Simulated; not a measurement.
# Ga, PBE: a self-consistent calculation at fixed positions

Program: an electronic-structure code (development build), plane waves with its own PAW datasets. The system is an isolated atom, molecule or cluster in a periodic box.

## Input

Lengths are in Å, energies in eV and positions fractional. Keys for the starting density, mixing and convergence are left out.

```yaml
crystal:
  lattice:
    - [9.799345, 0.0, 0.0]
    - [0.0, 10.116001, 0.0]
    - [0.0, 0.0, 10.565414]
  atoms:
    - { symbol: Ga, position: [0.428248, 0.65965, 0.853857] }
kpoints:
  mp_grid: { grid: [1, 1, 1], shift: [0.0, 0.0, 0.0] }
magnetization:
  spin_polarized: false
scf:
  occupations: { method: methfessel_paxton, width: 0.0101 }
  lower_state_search: "off"
hamiltonian:
  pseudopotentials: { kind: paw }
  xc: pbe
basis:
  ecutwfc: 420
```

## Result

- Free energy: -3780.1126 eV per cell, -3780.1126 eV per atom (its zero depends on the PAW datasets)
- Energy extrapolated to zero smearing: -3780.1115 eV per cell
- Valence electrons: 13
- k-points at the start of the run: 1
- Spin: not polarised

Electrons near each atom are the smooth valence density's integral over a sphere (radii in Å: Ga 1.40). The spheres may overlap, only waves up to 11 Å⁻¹ are summed, and the values aren't ionic charges.

| Atom | Electrons |
|---|---|
| Ga 1 | 11.49 |

Long-wave Fourier components of the smooth valence density, as its integral over the cell times exp(-iG·r), in electrons:

| h k l | d, Å | Re | Im |
|---|---|---|---|
| 0 0 1 | 10.565 | 7.56 | 9.89 |
| 0 1 0 | 10.116 | -6.67 | 10.5 |
| 1 0 0 | 9.799 | -11.1 | -5.40 |
| 0 1 1 | 7.307 | -11.9 | 1.01 |
| 0 1 -1 | 7.307 | 4.10 | 11.2 |
| 1 0 1 | 7.185 | -2.39 | -11.7 |
| 1 0 -1 | 7.185 | -10.6 | 5.37 |
| 1 1 0 | 7.038 | 10.1 | -6.23 |
| 1 -1 0 | 7.038 | 1.39 | 11.8 |
| 1 1 1 | 5.858 | 10.7 | 4.10 |
| 1 1 -1 | 5.858 | 1.15 | -11.4 |
| 1 -1 1 | 5.858 | -8.24 | 7.98 |
| 1 -1 -1 | 5.858 | 9.86 | 5.86 |
| 0 0 2 | 5.283 | -2.93 | 10.8 |

This state isn't known to be the ground state.
